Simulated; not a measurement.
# Si6Dy3, r2SCAN: a self-consistent calculation at fixed positions

Program: an electronic-structure code (development build), plane waves with its own PAW datasets. The cell is a slab in vacuum. It was generated, and needn't be a real material.

## Input

Lengths are in Å, energies in eV and positions fractional. Keys for the starting density, mixing and convergence are left out.

```yaml
crystal:
  lattice:
    - [5.477678, 0.0, 0.0]
    - [-1.367032, 3.697531, 0.0]
    - [0.0, 0.0, 23.00189095]
  atoms:
    - { symbol: Si, position: [0.631522, 0.598516, 0.36953484] }
    - { symbol: Si, position: [0.060736, 0.294252, 0.47998624] }
    - { symbol: Si, position: [0.461814, 0.980352, 0.59013206] }
    - { symbol: Si, position: [0.748428, 0.154257, 0.40815376] }
    - { symbol: Si, position: [0.177384, 0.869181, 0.52364852] }
    - { symbol: Si, position: [0.59328, 0.540113, 0.63046516] }
    - { symbol: Dy, position: [0.202011, 0.82616, 0.38664433] }
    - { symbol: Dy, position: [0.612154, 0.551313, 0.50248983] }
    - { symbol: Dy, position: [0.026175, 0.240231, 0.60831957] }
kpoints:
  mp_grid: { grid: [4, 5, 1], shift: [0.0, 0.0, 0.0] }
magnetization:
  spin_polarized: false
scf:
  occupations: { method: fermi_dirac }
hamiltonian:
  pseudopotentials: { kind: paw }
  xc: r2scan
efield:
  axis: 3
  dipole_correction: true
basis:
  ecutwfc: 500
```

## Result

- Free energy: -35677.3523 eV per cell, -3964.1503 eV per atom (its zero depends on the PAW datasets)
- Energy extrapolated to zero smearing: -35676.9395 eV per cell
- Valence electrons: 84
- k-points at the start of the run: 11
- Spin: not polarised

Electrons near each atom are the smooth valence density's integral over a sphere (radii in Å: Si 1.40, Dy 1.40). The spheres may overlap, only waves up to 11 Å⁻¹ are summed, and the values aren't ionic charges.

| Atom | Electrons |
|---|---|
| Si 1 | 3.58 |
| Si 2 | 3.82 |
| Si 3 | 3.93 |
| Si 4 | 3.80 |
| Si 5 | 3.99 |
| Si 6 | 3.51 |
| Dy 7 | 17.91 |
| Dy 8 | 18.02 |
| Dy 9 | 17.96 |

Long-wave Fourier components of the smooth valence density, as the integral over the cell of the density times exp(-iG·r), in electrons:

| h k l | d, Å | Re | Im |
|---|---|---|---|
| 0 0 1 | 23.002 | -69.8 | -0.11 |
| 0 0 2 | 11.501 | 35.7 | -0.51 |
| 0 0 3 | 7.667 | -0.25 | 1.94 |
| 0 0 4 | 5.750 | -19.5 | -3.45 |
| 1 0 0 | 5.138 | 5.43 | -5.56 |
| 1 0 1 | 5.014 | -8.72 | 7.62 |
| 1 0 -1 | 5.014 | 3.99 | -2.44 |
| 1 0 2 | 4.691 | 3.61 | -2.61 |
| 1 0 -2 | 4.691 | -15.0 | 12.7 |
| 0 0 5 | 4.600 | 17.9 | 4.04 |
| 1 0 3 | 4.268 | 8.12 | -7.32 |
| 1 0 -3 | 4.268 | 22.7 | -20.6 |
| 0 0 6 | 3.834 | -0.91 | -3.19 |
| 1 0 4 | 3.831 | -20.9 | 17.4 |

This state isn't known to be the ground state. Spin polarisation was switched off, and a magnetic state may lie much lower.
